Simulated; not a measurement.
# Mn2Ti2O6, PBE +U: a self-consistent calculation at fixed positions

Program: an electronic-structure code (development build), plane waves with its own PAW datasets. The cell matches entry 9005866 of the Crystallography Open Database, at 0.988 times its volume per atom.

## Input

Lengths are in Å, energies in eV and positions fractional. Keys for the starting density, mixing and convergence are left out.

```yaml
crystal:
  lattice:
    - [2.59186034, 1.49640721, 4.54800033]
    - [-2.59186034, 1.49640721, 4.54800033]
    - [0.0, -2.99282437, 4.54800033]
  atoms:
    - { symbol: Mn, position: [0.27616, 0.27616, 0.27616], spin: 4.5 }
    - { symbol: Mn, position: [0.77616, 0.77616, 0.77616], spin: -4.5 }
    - { symbol: Ti, position: [0.0, 0.0, 0.0], spin: 1.0 }
    - { symbol: Ti, position: [0.5, 0.5, 0.5], spin: -1.0 }
    - { symbol: O, position: [0.1235, 0.346, 0.7207], spin: 0.0 }
    - { symbol: O, position: [0.7207, 0.1235, 0.346], spin: 0.0 }
    - { symbol: O, position: [0.346, 0.7207, 0.1235], spin: 0.0 }
    - { symbol: O, position: [0.2207, 0.846, 0.6235], spin: 0.0 }
    - { symbol: O, position: [0.846, 0.6235, 0.2207], spin: 0.0 }
    - { symbol: O, position: [0.6235, 0.2207, 0.846], spin: 0.0 }
kpoints:
  mp_grid: { grid: [4, 4, 4], shift: [0.0, 0.0, 0.0] }
magnetization:
  spin_polarized: true
scf:
  occupations: { method: fermi_dirac }
hamiltonian:
  pseudopotentials: { kind: paw }
  xc: pbe
  hubbard:
    projectors: all-electron-ortho-atomic
    sites:
      - { species: Mn, l: d, u_eff: 1.45 }
      - { species: Ti, l: d, u_eff: 5.51 }
basis:
  ecutwfc: 420
```

## Result

- Free energy: -16200.3831 eV per cell, -1620.0383 eV per atom (its zero depends on the PAW datasets)
- Energy extrapolated to zero smearing: -16200.3831 eV per cell
- Valence electrons: 90
- k-points at the start of the run: 14
- Spin: collinear
- Total spin moment of the cell: about 0.0 μB

Electrons near each atom are the smooth valence density's integral over a sphere (radii in Å: Mn 1.40, Ti 1.40, O 0.95). The spheres may overlap, only waves up to 11 Å⁻¹ are summed, and the values aren't ionic charges. The spin moments are the program's own, from other spheres that don't overlap.

| Atom | Electrons | Spin moment, μB |
|---|---|---|
| Mn 1 | 14.23 | 4.06 |
| Mn 2 | 14.23 | -4.06 |
| Ti 3 | 11.96 | -0.04 |
| Ti 4 | 11.96 | 0.04 |
| O 5 | 5.79 | 0.01 |
| O 6 | 5.79 | 0.01 |
| O 7 | 5.79 | 0.01 |
| O 8 | 5.79 | -0.01 |
| O 9 | 5.79 | -0.01 |
| O 10 | 5.79 | -0.01 |

Long-wave Fourier components of the smooth valence density, as its integral over the cell times exp(-iG·r), in electrons:

| h k l | d, Å | Re | Im |
|---|---|---|---|
| 1 0 1 | 3.750 | -0.42 | 9.78 |
| 0 1 1 | 3.750 | -0.42 | 9.78 |
| 1 1 0 | 3.750 | -0.42 | 9.78 |
| 1 1 2 | 2.716 | 24.1 | -13.4 |
| 1 2 1 | 2.716 | 24.1 | -13.4 |
| 2 1 1 | 2.716 | 24.1 | -13.4 |
| 0 1 -1 | 2.592 | 20.3 | 0.00 |
| 1 -1 0 | 2.592 | 20.3 | 0.00 |
| 1 0 -1 | 2.592 | 20.3 | 0.00 |
| 2 2 2 | 2.274 | -14.0 | -0.43 |
| 0 1 2 | 2.252 | 15.0 | 5.95 |
| 0 2 1 | 2.252 | -15.0 | -5.95 |
| 1 0 2 | 2.252 | -15.0 | -5.95 |
| 1 2 0 | 2.252 | 15.0 | 5.95 |

This state isn't known to be the ground state.
